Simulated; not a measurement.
# Cu2F8Na4, r2SCAN: a self-consistent calculation at fixed positions

Program: an electronic-structure code (development build), plane waves with its own PAW datasets. The cell is strained, with displaced atoms. It was generated, and needn't be a real material.

## Input

Lengths are in Å, energies in eV and positions fractional. Keys for the starting density, mixing and convergence are left out.

```yaml
crystal:
  lattice:
    - [3.385603, -0.018122, -0.000441]
    - [-0.051976, 9.62305, -0.069808]
    - [-0.253418, -0.040418, 5.739293]
  atoms:
    - { symbol: Cu, position: [0.011137, 0.999594, 0.993687] }
    - { symbol: Cu, position: [0.965169, 0.504695, 0.509529] }
    - { symbol: F, position: [0.548985, 0.454301, 0.292769] }
    - { symbol: F, position: [0.438903, 0.956716, 0.232972] }
    - { symbol: F, position: [0.429116, 0.549305, 0.732982] }
    - { symbol: F, position: [0.545077, 0.052224, 0.767133] }
    - { symbol: Na, position: [0.501869, 0.183215, 0.420051] }
    - { symbol: Na, position: [0.493982, 0.696545, 0.074691] }
    - { symbol: Na, position: [0.472842, 0.817128, 0.565922] }
    - { symbol: Na, position: [0.510082, 0.32823, 0.925484] }
    - { symbol: F, position: [0.022199, 0.197594, 0.141354] }
    - { symbol: F, position: [0.001578, 0.684021, 0.359867] }
    - { symbol: F, position: [0.998586, 0.812956, 0.876585] }
    - { symbol: F, position: [0.002777, 0.314168, 0.62083] }
kpoints:
  mp_grid: { grid: [5, 2, 3], shift: [0.0, 0.5, 0.5] }
magnetization:
  spin_polarized: false
scf:
  occupations: { method: fermi_dirac }
  lower_state_search: "off"
hamiltonian:
  pseudopotentials: { kind: paw }
  xc: r2scan
basis:
  ecutwfc: 500
```

## Result

- Free energy: -25705.2442 eV per cell, -1836.0889 eV per atom (its zero depends on the PAW datasets)
- Energy extrapolated to zero smearing: -25705.1025 eV per cell
- Valence electrons: 130
- k-points at the start of the run: 15
- Spin: not polarised

Electrons near each atom are the smooth valence density's integral over a sphere (radii in Å: Cu 1.40, F 0.96, Na 1.40). The spheres may overlap, only waves up to 11 Å⁻¹ are summed, and the values aren't ionic charges.

| Atom | Electrons |
|---|---|
| Cu 1 | 18.45 |
| Cu 2 | 18.71 |
| F 3 | 6.71 |
| F 4 | 6.70 |
| F 5 | 6.71 |
| F 6 | 6.69 |
| Na 7 | 8.31 |
| Na 8 | 8.30 |
| Na 9 | 8.24 |
| Na 10 | 8.26 |
| F 11 | 6.71 |
| F 12 | 6.73 |
| F 13 | 6.74 |
| F 14 | 6.72 |

Long-wave Fourier components of the smooth valence density, as the integral over the cell of the density times exp(-iG·r), in electrons:

| h k l | d, Å | Re | Im |
|---|---|---|---|
| 0 1 0 | 9.622 | -0.45 | 0.65 |
| 0 0 1 | 5.739 | -1.20 | 0.18 |
| 0 1 -1 | 4.960 | 32.8 | 1.87 |
| 0 1 1 | 4.897 | 32.5 | -0.03 |
| 0 2 0 | 4.811 | 15.6 | 0.41 |
| 0 2 -1 | 3.713 | 7.10 | -1.36 |
| 0 2 1 | 3.661 | -9.40 | 5.27 |
| 1 0 0 | 3.382 | 3.42 | -0.95 |
| 0 3 0 | 3.207 | 0.28 | -0.67 |
| 1 -1 0 | 3.202 | -3.59 | -5.17 |
| 1 1 0 | 3.179 | 2.74 | -4.50 |
| 1 0 -1 | 2.972 | 1.19 | -4.65 |
| 0 0 2 | 2.869 | 21.5 | 1.78 |
| 1 0 1 | 2.859 | 0.81 | -2.46 |

This state isn't known to be the ground state.
